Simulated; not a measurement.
# SnTl2Cl6, PBE: a self-consistent calculation at fixed positions

Program: an electronic-structure code (development build), plane waves with its own PAW datasets. The cell matches entry 1010177 of the Crystallography Open Database, at 1.045 times its volume per atom.

## Input

Lengths are in Å, energies in eV and positions fractional. Keys for the starting density, mixing and convergence are left out.

```yaml
crystal:
  lattice:
    - [0.0, 5.058557, 5.058557]
    - [5.058557, 0.0, 5.058557]
    - [5.058557, 5.058557, 0.0]
  atoms:
    - { symbol: Sn, position: [0.0, 0.0, 0.0] }
    - { symbol: Tl, position: [0.25, 0.25, 0.25] }
    - { symbol: Tl, position: [0.75, 0.75, 0.75] }
    - { symbol: Cl, position: [0.76, 0.24, 0.24] }
    - { symbol: Cl, position: [0.24, 0.76, 0.24] }
    - { symbol: Cl, position: [0.24, 0.76, 0.76] }
    - { symbol: Cl, position: [0.76, 0.24, 0.76] }
    - { symbol: Cl, position: [0.24, 0.24, 0.76] }
    - { symbol: Cl, position: [0.76, 0.76, 0.24] }
kpoints:
  mp_grid: { grid: [3, 3, 3], shift: [0.0, 0.0, 0.0] }
magnetization:
  spin_polarized: false
scf:
  occupations: { method: fermi_dirac }
  lower_state_search: "off"
hamiltonian:
  pseudopotentials: { kind: paw }
  xc: pbe
basis:
  ecutwfc: 420
```

## Result

- Free energy: -35398.7271 eV per cell, -3933.1919 eV per atom (its zero depends on the PAW datasets)
- Energy extrapolated to zero smearing: -35398.7271 eV per cell
- Valence electrons: 82
- k-points at the start of the run: 4
- Spin: not polarised

Electrons near each atom are the smooth valence density's integral over a sphere (radii in Å: Sn 1.40, Tl 1.40, Cl 1.28). The spheres may overlap, only waves up to 11 Å⁻¹ are summed, and the values aren't ionic charges.

| Atom | Electrons |
|---|---|
| Sn 1 | 12.34 |
| Tl 2 | 11.07 |
| Tl 3 | 11.07 |
| Cl 4 | 6.21 |
| Cl 5 | 6.21 |
| Cl 6 | 6.21 |
| Cl 7 | 6.21 |
| Cl 8 | 6.21 |
| Cl 9 | 6.21 |

Long-wave Fourier components of the smooth valence density, as its integral over the cell times exp(-iG·r), in electrons:

| h k l | d, Å | Re | Im |
|---|---|---|---|
| 0 0 1 | 5.841 | 13.8 | 0.00 |
| 0 1 0 | 5.841 | 13.8 | 0.00 |
| 1 0 0 | 5.841 | 13.8 | 0.00 |
| 1 1 1 | 5.841 | 13.8 | 0.00 |
| 0 1 1 | 5.059 | 2.14 | 0.00 |
| 1 0 1 | 5.059 | 2.14 | 0.00 |
| 1 1 0 | 5.059 | 2.14 | 0.00 |
| 0 1 -1 | 3.577 | 16.7 | 0.00 |
| 1 0 -1 | 3.577 | 16.7 | 0.00 |
| 1 1 2 | 3.577 | 16.7 | 0.00 |
| 1 2 1 | 3.577 | 16.7 | 0.00 |
| 1 -1 0 | 3.577 | 16.7 | 0.00 |
| 2 1 1 | 3.577 | 16.7 | 0.00 |
| 0 1 2 | 3.050 | 7.69 | 0.00 |

This state isn't known to be the ground state.
